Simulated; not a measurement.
# Hf2V4, PBEsol +U with spin-orbit coupling: a self-consistent calculation at fixed positions

Program: an electronic-structure code (development build), plane waves with its own PAW datasets. The cell matches entry 1537905 of the Crystallography Open Database, at 0.987 times its volume per atom.

## Input

Lengths are in Å, energies in eV and positions fractional. Keys for the starting density, mixing and convergence are left out.

```yaml
crystal:
  lattice:
    - [0.0, 3.689282, 3.689282]
    - [3.689282, 0.0, 3.689282]
    - [3.689282, 3.689282, 0.0]
  atoms:
    - { symbol: Hf, position: [0.0, 0.0, 0.0] }
    - { symbol: Hf, position: [0.25, 0.25, 0.25] }
    - { symbol: V, position: [0.625, 0.625, 0.625], spin: 2, spin_axis: [-0.85319, -0.50508, -0.13021] }
    - { symbol: V, position: [0.125, 0.625, 0.625], spin: 2, spin_axis: [-0.85319, -0.50508, -0.13021] }
    - { symbol: V, position: [0.625, 0.625, 0.125], spin: 2, spin_axis: [-0.85319, -0.50508, -0.13021] }
    - { symbol: V, position: [0.625, 0.125, 0.625], spin: 2, spin_axis: [-0.85319, -0.50508, -0.13021] }
kpoints:
  mp_grid: { grid: [4, 4, 4], shift: [0.0, 0.0, 0.0] }
magnetization:
  noncollinear: true
  spin_orbit: true
scf:
  occupations: { method: gaussian, width: 0.146 }
hamiltonian:
  pseudopotentials: { kind: paw_fr }
  xc: pbesol
  hubbard:
    projectors: all-electron-ortho-atomic
    sites: [{ species: V, l: d, u_eff: 5.96 }]
basis:
  ecutwfc: 420
```

## Result

- Free energy: -42753.7349 eV per cell, -7125.6225 eV per atom (its zero depends on the PAW datasets)
- Energy extrapolated to zero smearing: -42753.7072 eV per cell
- Valence electrons: 104
- k-points at the start of the run: 36
- Spin: spinor wavefunctions
- Total spin moment of the cell: about (0.0, 0.0, 1.6) μB

Electrons near each atom are the smooth valence density's integral over a sphere (radii in Å: Hf 1.40, V 1.40). The spheres may overlap, only waves up to 11 Å⁻¹ are summed, and the values aren't ionic charges. The spin moments are the program's own, under a smooth weight round each atom that overlaps its neighbours', so an atom can show some of a neighbour's spin and they needn't add up to the total.

| Atom | Electrons | Spin moment (x, y, z), μB |
|---|---|---|
| Hf 1 | 24.03 | 0.00, 0.00, 0.04 |
| Hf 2 | 24.03 | 0.00, 0.00, 0.04 |
| V 3 | 12.47 | 1.52, 1.30, 1.74 |
| V 4 | 12.39 | 1.51, -1.47, -1.24 |
| V 5 | 12.47 | -1.52, -1.31, 1.74 |
| V 6 | 12.39 | -1.51, 1.47, -1.23 |

Eigenvalues of the Hubbard occupation matrices (spin and orbital together):

- V 3 3d: 0.04 0.04 0.05 0.05 0.06 0.61 0.74 0.79 0.81 0.83
- V 4 3d: 0.04 0.06 0.06 0.06 0.07 0.23 0.80 0.84 0.85 0.87
- V 5 3d: 0.04 0.04 0.05 0.05 0.06 0.61 0.74 0.79 0.81 0.83
- V 6 3d: 0.04 0.06 0.06 0.06 0.07 0.23 0.79 0.84 0.85 0.87

Long-wave Fourier components of the smooth valence density, as its integral over the cell times exp(-iG·r), in electrons:

| h k l | d, Å | Re | Im |
|---|---|---|---|
| 0 1 0 | 4.260 | 6.35 | -6.35 |
| 1 0 0 | 4.260 | 6.35 | -6.35 |
| 0 0 1 | 4.260 | 6.38 | -6.38 |
| 1 1 1 | 4.260 | 6.38 | 6.38 |
| 1 1 0 | 3.689 | 0.00 | -0.09 |
| 0 1 -1 | 2.609 | 31.4 | 0.00 |
| 1 0 -1 | 2.609 | 31.4 | 0.00 |
| 1 2 1 | 2.609 | 31.4 | 0.00 |
| 1 -1 0 | 2.609 | 31.6 | 0.00 |
| 2 1 1 | 2.609 | 31.4 | 0.00 |
| 1 1 2 | 2.609 | 31.3 | 0.00 |
| 0 2 1 | 2.225 | 22.7 | 22.7 |
| 1 1 -1 | 2.225 | 22.8 | -22.8 |
| 1 2 0 | 2.225 | 22.8 | 22.8 |

This state isn't known to be the ground state.
